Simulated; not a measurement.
# NH3, r2SCAN: a self-consistent calculation at fixed positions

Program: an electronic-structure code (development build), plane waves with its own PAW datasets. The system is an isolated atom, molecule or cluster in a periodic box.

## Input

Lengths are in Å, energies in eV and positions fractional. Keys for the starting density, mixing and convergence are left out.

```yaml
crystal:
  lattice:
    - [9.131002, 0.0, 0.0]
    - [0.0, 9.514206, 0.0]
    - [0.0, 0.0, 9.077628]
  atoms:
    - { symbol: "N", position: [0.482426788, 0.508226801, 0.537816665] }
    - { symbol: H, position: [0.435173699, 0.497187286, 0.437732405] }
    - { symbol: H, position: [0.533157622, 0.417646204, 0.562267595] }
    - { symbol: H, position: [0.564826301, 0.582353796, 0.522500676] }
kpoints:
  mp_grid: { grid: [1, 1, 1], shift: [0.0, 0.0, 0.0] }
magnetization:
  spin_polarized: false
scf:
  occupations: { method: methfessel_paxton, width: 0.0777 }
  lower_state_search: "off"
hamiltonian:
  pseudopotentials: { kind: paw }
  xc: r2scan
basis:
  ecutwfc: 500
```

## Result

- Free energy: -433.6374 eV per cell, -108.4093 eV per atom (its zero depends on the PAW datasets)
- Energy extrapolated to zero smearing: -433.6374 eV per cell
- Valence electrons: 8
- k-points at the start of the run: 1
- Spin: not polarised

Electrons near each atom are the smooth valence density's integral over a sphere (radii in Å: N 1.02, H 0.66). The spheres may overlap, only waves up to 11 Å⁻¹ are summed, and the values aren't ionic charges.

| Atom | Electrons |
|---|---|
| N 1 | 5.45 |
| H 2 | 0.98 |
| H 3 | 0.99 |
| H 4 | 0.92 |

Long-wave Fourier components of the smooth valence density, as its integral over the cell times exp(-iG·r), in electrons:

| h k l | d, Å | Re | Im |
|---|---|---|---|
| 0 1 0 | 9.514 | -7.45 | 0.28 |
| 1 0 0 | 9.131 | -7.43 | -0.46 |
| 0 0 1 | 9.078 | -7.32 | 1.39 |
| 1 1 0 | 6.588 | 6.91 | 0.24 |
| 1 -1 0 | 6.588 | 6.95 | 0.73 |
| 0 1 1 | 6.568 | 6.81 | -1.55 |
| 0 1 -1 | 6.568 | 6.83 | 1.01 |
| 1 0 1 | 6.438 | 6.80 | -0.91 |
| 1 0 -1 | 6.438 | 6.80 | 1.71 |
| 1 1 1 | 5.332 | -6.32 | 1.04 |
| 1 1 -1 | 5.332 | -6.33 | -1.42 |
| 1 -1 1 | 5.332 | -6.38 | 0.52 |
| 1 -1 -1 | 5.332 | -6.36 | -1.85 |
| 0 2 0 | 4.757 | 6.05 | -0.48 |

This state isn't known to be the ground state.
